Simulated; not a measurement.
# Ba4Br8, r2SCAN: a self-consistent calculation at fixed positions

Program: an electronic-structure code (development build), plane waves with its own PAW datasets. The cell matches entry 1563114 of the Crystallography Open Database, at 0.998 times its volume per atom.

## Input

Lengths are in Å, energies in eV and positions fractional. Keys for the starting density, mixing and convergence are left out.

```yaml
crystal:
  lattice:
    - [8.26975963, 0.0, 0.0]
    - [0.0, 4.95639963, 0.0]
    - [0.0, 0.0, 9.9193946]
  atoms:
    - { symbol: Ba, position: [0.2491, 0.25, 0.1179] }
    - { symbol: Ba, position: [0.2509, 0.75, 0.6179] }
    - { symbol: Ba, position: [0.7491, 0.25, 0.3821] }
    - { symbol: Ba, position: [0.7509, 0.75, 0.8821] }
    - { symbol: Br, position: [0.1431, 0.25, 0.4299] }
    - { symbol: Br, position: [0.3569, 0.75, 0.9299] }
    - { symbol: Br, position: [0.6431, 0.25, 0.0701] }
    - { symbol: Br, position: [0.8569, 0.75, 0.5701] }
    - { symbol: Br, position: [0.0287, 0.25, 0.8293] }
    - { symbol: Br, position: [0.4713, 0.75, 0.3293] }
    - { symbol: Br, position: [0.5287, 0.25, 0.6707] }
    - { symbol: Br, position: [0.9713, 0.75, 0.1707] }
kpoints:
  mp_grid: { grid: [2, 4, 2], shift: [0.0, 0.5, 0.0] }
magnetization:
  spin_polarized: false
scf:
  occupations: { method: fermi_dirac }
  lower_state_search: "off"
hamiltonian:
  pseudopotentials: { kind: paw }
  xc: r2scan
basis:
  ecutwfc: 500
```

## Result

- Free energy: -46231.2530 eV per cell, -3852.6044 eV per atom (its zero depends on the PAW datasets)
- Energy extrapolated to zero smearing: -46231.2530 eV per cell
- Valence electrons: 96
- k-points at the start of the run: 8
- Spin: not polarised

Electrons near each atom are the smooth valence density's integral over a sphere (radii in Å: Ba 1.40, Br 1.40). The spheres may overlap, only waves up to 11 Å⁻¹ are summed, and the values aren't ionic charges.

| Atom | Electrons |
|---|---|
| Ba 1 | 7.30 |
| Ba 2 | 7.30 |
| Ba 3 | 7.30 |
| Ba 4 | 7.30 |
| Br 5 | 6.18 |
| Br 6 | 6.18 |
| Br 7 | 6.18 |
| Br 8 | 6.18 |
| Br 9 | 6.12 |
| Br 10 | 6.12 |
| Br 11 | 6.12 |
| Br 12 | 6.12 |

Long-wave Fourier components of the smooth valence density, as its integral over the cell times exp(-iG·r), in electrons:

| h k l | d, Å | Re | Im |
|---|---|---|---|
| 1 0 1 | 6.352 | -2.06 | 0.00 |
| 1 0 -1 | 6.352 | -2.06 | 0.00 |
| 0 0 2 | 4.960 | 4.28 | 0.00 |
| 0 1 1 | 4.434 | -6.64 | 0.00 |
| 0 1 -1 | 4.434 | 6.64 | 0.00 |
| 1 0 2 | 4.253 | -7.76 | 0.00 |
| 1 0 -2 | 4.253 | 7.76 | 0.00 |
| 2 0 0 | 4.135 | -8.47 | 0.00 |
| 1 1 1 | 3.908 | -4.14 | 0.00 |
| 1 1 -1 | 3.908 | -4.14 | 0.00 |
| 1 -1 1 | 3.908 | 4.14 | 0.00 |
| 1 -1 -1 | 3.908 | 4.14 | 0.00 |
| 2 0 1 | 3.817 | -2.01 | 0.00 |
| 2 0 -1 | 3.817 | 2.01 | 0.00 |

This state isn't known to be the ground state.
